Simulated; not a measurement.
# NbO6Ba2Tb, PBE +U: a self-consistent calculation at fixed positions

Program: an electronic-structure code (development build), plane waves with its own PAW datasets. The cell is a slab in vacuum. It was generated, and needn't be a real material.

## Input

Lengths are in Å, energies in eV and positions fractional. Keys for the starting density, mixing and convergence are left out.

```yaml
crystal:
  lattice:
    - [5.689418, 0.0, 0.0]
    - [2.587019, 5.008661, 0.0]
    - [0.0, 0.0, 20.65476906]
  atoms:
    - { symbol: Nb, position: [0.38524, 0.393875, 0.4791706], spin: 1.0 }
    - { symbol: O, position: [0.206832, 0.286703, 0.41152724] }
    - { symbol: O, position: [0.523669, 0.041918, 0.52789041] }
    - { symbol: O, position: [0.593878, 0.479592, 0.53608043] }
    - { symbol: O, position: [0.213459, 0.740166, 0.42349505] }
    - { symbol: Ba, position: [0.721546, 0.683344, 0.41525096] }
    - { symbol: Ba, position: [0.077768, 0.056569, 0.52492225] }
    - { symbol: O, position: [0.685924, 0.210785, 0.42128749] }
    - { symbol: O, position: [0.107752, 0.537532, 0.52864164] }
    - { symbol: Tb, position: [0.769966, 0.664347, 0.58847277], spin: 6.0 }
kpoints:
  mp_grid: { grid: [4, 4, 1], shift: [0.0, 0.0, 0.0] }
magnetization:
  spin_polarized: true
scf:
  occupations: { method: fermi_dirac }
hamiltonian:
  pseudopotentials: { kind: paw }
  xc: pbe
  hubbard:
    projectors: all-electron-ortho-atomic
    sites:
      - { species: Nb, l: d, u_eff: 2.15 }
      - { species: Tb, l: f, u_eff: 2.93 }
efield:
  axis: 3
  dipole_correction: true
basis:
  ecutwfc: 420
```

## Result

- Free energy: -29803.5629 eV per cell, -2980.3563 eV per atom (its zero depends on the PAW datasets)
- Energy extrapolated to zero smearing: -29803.4878 eV per cell
- Valence electrons: 88
- k-points at the start of the run: 10
- Spin: collinear
- Total spin moment of the cell: about 5.5 μB

Electrons near each atom are the smooth valence density's integral over a sphere (radii in Å: Nb 1.40, O 0.95, Ba 1.40, Tb 1.40). The spheres may overlap, only waves up to 11 Å⁻¹ are summed, and the values aren't ionic charges. The spin moments are the program's own, from other spheres that don't overlap.

| Atom | Electrons | Spin moment, μB |
|---|---|---|
| Nb 1 | 12.75 | 0.02 |
| O 2 | 5.57 | -0.25 |
| O 3 | 5.70 | -0.02 |
| O 4 | 5.83 | -0.01 |
| O 5 | 5.56 | -0.14 |
| Ba 6 | 7.37 | 0.00 |
| Ba 7 | 7.47 | 0.00 |
| O 8 | 5.61 | -0.15 |
| O 9 | 5.94 | -0.01 |
| Tb 10 | 17.03 | 5.68 |

Long-wave Fourier components of the smooth valence density, as its integral over the cell times exp(-iG·r), in electrons:

| h k l | d, Å | Re | Im |
|---|---|---|---|
| 0 0 1 | 20.655 | -79.8 | -0.64 |
| 0 0 2 | 10.327 | 58.2 | 0.79 |
| 0 0 3 | 6.885 | -30.7 | 0.17 |
| 0 0 4 | 5.164 | 5.46 | -2.47 |
| 1 0 0 | 5.055 | -6.08 | 6.63 |
| 0 1 0 | 5.009 | -17.7 | 4.33 |
| 1 0 1 | 4.910 | -2.11 | -2.62 |
| 1 0 -1 | 4.910 | 14.5 | -6.11 |
| 0 1 1 | 4.868 | 8.79 | -4.53 |
| 0 1 -1 | 4.868 | 22.9 | -0.54 |
| 1 1 0 | 4.837 | -12.1 | 4.05 |
| 1 1 1 | 4.709 | 14.6 | -11.1 |
| 1 1 -1 | 4.709 | 4.80 | 1.47 |
| 1 0 2 | 4.540 | 7.56 | -4.42 |

This state isn't known to be the ground state. An open f shell has many self-consistent states, and a run often ends in a higher one.
